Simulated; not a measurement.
# U4Se8, r2SCAN: a self-consistent calculation at fixed positions

Program: an electronic-structure code (development build), plane waves with its own PAW datasets. The cell matches entry 4031647 of the Crystallography Open Database, at 1.040 times its volume per atom.

## Input

Lengths are in Å, energies in eV and positions fractional. Keys for the starting density, mixing and convergence are left out.

```yaml
crystal:
  lattice:
    - [7.66929541, 0.0, 0.0]
    - [0.0, 4.31587826, 0.0]
    - [0.0, 0.0, 9.08765916]
  symmetry: { detect: false, time_reversal: true }
  atoms:
    - { symbol: U, position: [0.242, 0.25, 0.873], spin: 2.0 }
    - { symbol: U, position: [0.258, 0.75, 0.373], spin: 2.0 }
    - { symbol: U, position: [0.742, 0.25, 0.627], spin: 2.0 }
    - { symbol: U, position: [0.758, 0.75, 0.127], spin: 2.0 }
    - { symbol: Se, position: [0.137, 0.25, 0.929] }
    - { symbol: Se, position: [0.363, 0.75, 0.429] }
    - { symbol: Se, position: [0.637, 0.25, 0.571] }
    - { symbol: Se, position: [0.863, 0.75, 0.071] }
    - { symbol: Se, position: [0.031, 0.25, 0.665] }
    - { symbol: Se, position: [0.469, 0.75, 0.165] }
    - { symbol: Se, position: [0.531, 0.25, 0.835] }
    - { symbol: Se, position: [0.969, 0.75, 0.335] }
kpoints:
  mp_grid: { grid: [3, 4, 2], shift: [0.0, 0.5, 0.0] }
magnetization:
  spin_polarized: true
scf:
  occupations: { method: fermi_dirac }
  lower_state_search: "off"
hamiltonian:
  pseudopotentials: { kind: paw }
  xc: r2scan
basis:
  ecutwfc: 500
```

## Result

- Free energy: -99019.5221 eV per cell, -8251.6268 eV per atom (its zero depends on the PAW datasets)
- Energy extrapolated to zero smearing: -99019.3240 eV per cell
- Valence electrons: 184
- k-points at the start of the run: 12
- Spin: collinear, with every site's spin moment under 0.01 μB

Electrons near each atom are the smooth valence density's integral over a sphere (radii in Å: U 1.40, Se 1.40). The spheres may overlap, only waves up to 11 Å⁻¹ are summed, and the values aren't ionic charges.

| Atom | Electrons |
|---|---|
| U 1 | 24.47 |
| U 2 | 24.47 |
| U 3 | 24.47 |
| U 4 | 24.47 |
| Se 5 | 22.81 |
| Se 6 | 22.81 |
| Se 7 | 22.81 |
| Se 8 | 22.81 |
| Se 9 | 15.80 |
| Se 10 | 15.80 |
| Se 11 | 15.80 |
| Se 12 | 15.80 |

Long-wave Fourier components of the smooth valence density, as the integral over the cell of the density times exp(-iG·r), in electrons:

| h k l | d, Å | Re | Im |
|---|---|---|---|
| 1 0 1 | 5.861 | 7.28 | 0.00 |
| 1 0 -1 | 5.861 | 7.27 | 0.00 |
| 0 0 2 | 4.544 | 7.97 | 0.00 |
| 1 0 2 | 3.909 | 55.1 | 0.00 |
| 1 0 -2 | 3.909 | -55.1 | 0.00 |
| 0 1 1 | 3.899 | 89.1 | 0.00 |
| 0 1 -1 | 3.899 | -89.1 | 0.00 |
| 2 0 0 | 3.835 | 6.24 | 0.00 |
| 2 0 1 | 3.533 | 40.5 | 0.00 |
| 2 0 -1 | 3.533 | -40.5 | 0.00 |
| 1 1 1 | 3.475 | -49.6 | 0.00 |
| 1 1 -1 | 3.475 | -49.6 | 0.00 |
| 1 -1 1 | 3.475 | 49.6 | 0.00 |
| 1 -1 -1 | 3.475 | 49.6 | 0.00 |

This state isn't known to be the ground state. An open f shell has many self-consistent states, and a run often ends in a higher one.
